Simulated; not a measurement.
# Lu2Cl2O4H4, revPBE with spin-orbit coupling: a self-consistent calculation at fixed positions

Program: an electronic-structure code (development build), plane waves with its own PAW datasets. The cell is strained, with displaced atoms. It was generated, and needn't be a real material.

## Input

Lengths are in Å, energies in eV and positions fractional. Keys for the starting density, mixing and convergence are left out.

```yaml
crystal:
  lattice:
    - [6.684031, -0.008541, -0.028071]
    - [-0.004853, 3.432747, -0.099429]
    - [-1.851473, -0.176832, 6.166542]
  atoms:
    - { symbol: Lu, position: [0.270081, 0.266659, 0.104772] }
    - { symbol: Lu, position: [0.719614, 0.761543, 0.90337] }
    - { symbol: Cl, position: [0.238497, 0.715237, 0.40519] }
    - { symbol: Cl, position: [0.769286, 0.248143, 0.574188] }
    - { symbol: O, position: [0.110478, 0.762386, 0.916902] }
    - { symbol: O, position: [0.893098, 0.241921, 0.083903] }
    - { symbol: H, position: [0.128792, 0.755009, 0.75541] }
    - { symbol: H, position: [0.877783, 0.253002, 0.237599] }
    - { symbol: O, position: [0.549211, 0.732285, 0.156207] }
    - { symbol: O, position: [0.457394, 0.269985, 0.840099] }
    - { symbol: H, position: [0.632874, 0.759504, 0.278889] }
    - { symbol: H, position: [0.362597, 0.259366, 0.701436] }
kpoints:
  mp_grid: { grid: [3, 5, 3], shift: [0.0, 0.5, 0.0] }
magnetization:
  noncollinear: true
  spin_orbit: true
scf:
  occupations: { method: fermi_dirac }
hamiltonian:
  pseudopotentials: { kind: paw_fr }
  xc: revpbe
basis:
  ecutwfc: 420
```

## Result

- Free energy: -34031.9350 eV per cell, -2835.9946 eV per atom (its zero depends on the PAW datasets)
- Energy extrapolated to zero smearing: -34031.9350 eV per cell
- Valence electrons: 92
- k-points at the start of the run: 23
- Spin: spinor wavefunctions, with every site's spin moment under 0.01 μB

Electrons near each atom are the smooth valence density's integral over a sphere (radii in Å: Lu 1.40, Cl 1.28, O 0.95, H 0.66). The spheres may overlap, only waves up to 11 Å⁻¹ are summed, and the values aren't ionic charges.

| Atom | Electrons |
|---|---|
| Lu 1 | 22.98 |
| Lu 2 | 22.95 |
| Cl 3 | 6.34 |
| Cl 4 | 6.27 |
| O 5 | 5.84 |
| O 6 | 5.89 |
| H 7 | 0.80 |
| H 8 | 0.92 |
| O 9 | 6.04 |
| O 10 | 5.92 |
| H 11 | 1.53 |
| H 12 | 1.17 |

Long-wave Fourier components of the smooth valence density, as its integral over the cell times exp(-iG·r), in electrons:

| h k l | d, Å | Re | Im |
|---|---|---|---|
| 1 0 0 | 6.393 | -8.00 | -0.14 |
| 0 0 1 | 6.151 | 41.3 | -1.56 |
| 1 0 -1 | 5.267 | 17.9 | 0.97 |
| 1 0 1 | 3.900 | -24.1 | -0.46 |
| 0 1 0 | 3.428 | -2.01 | -0.04 |
| 2 0 -1 | 3.251 | -20.8 | -4.31 |
| 2 0 0 | 3.196 | -31.6 | -2.20 |
| 1 0 -2 | 3.155 | 25.1 | 3.52 |
| 0 0 2 | 3.075 | 12.9 | -0.37 |
| 0 1 -1 | 3.071 | 13.8 | -1.26 |
| 1 -1 0 | 3.046 | 25.3 | 5.20 |
| 1 1 0 | 2.997 | -22.2 | 2.40 |
| 0 1 1 | 2.923 | -13.3 | 3.21 |
| 1 1 -1 | 2.919 | -20.1 | 0.15 |

This state isn't known to be the ground state.
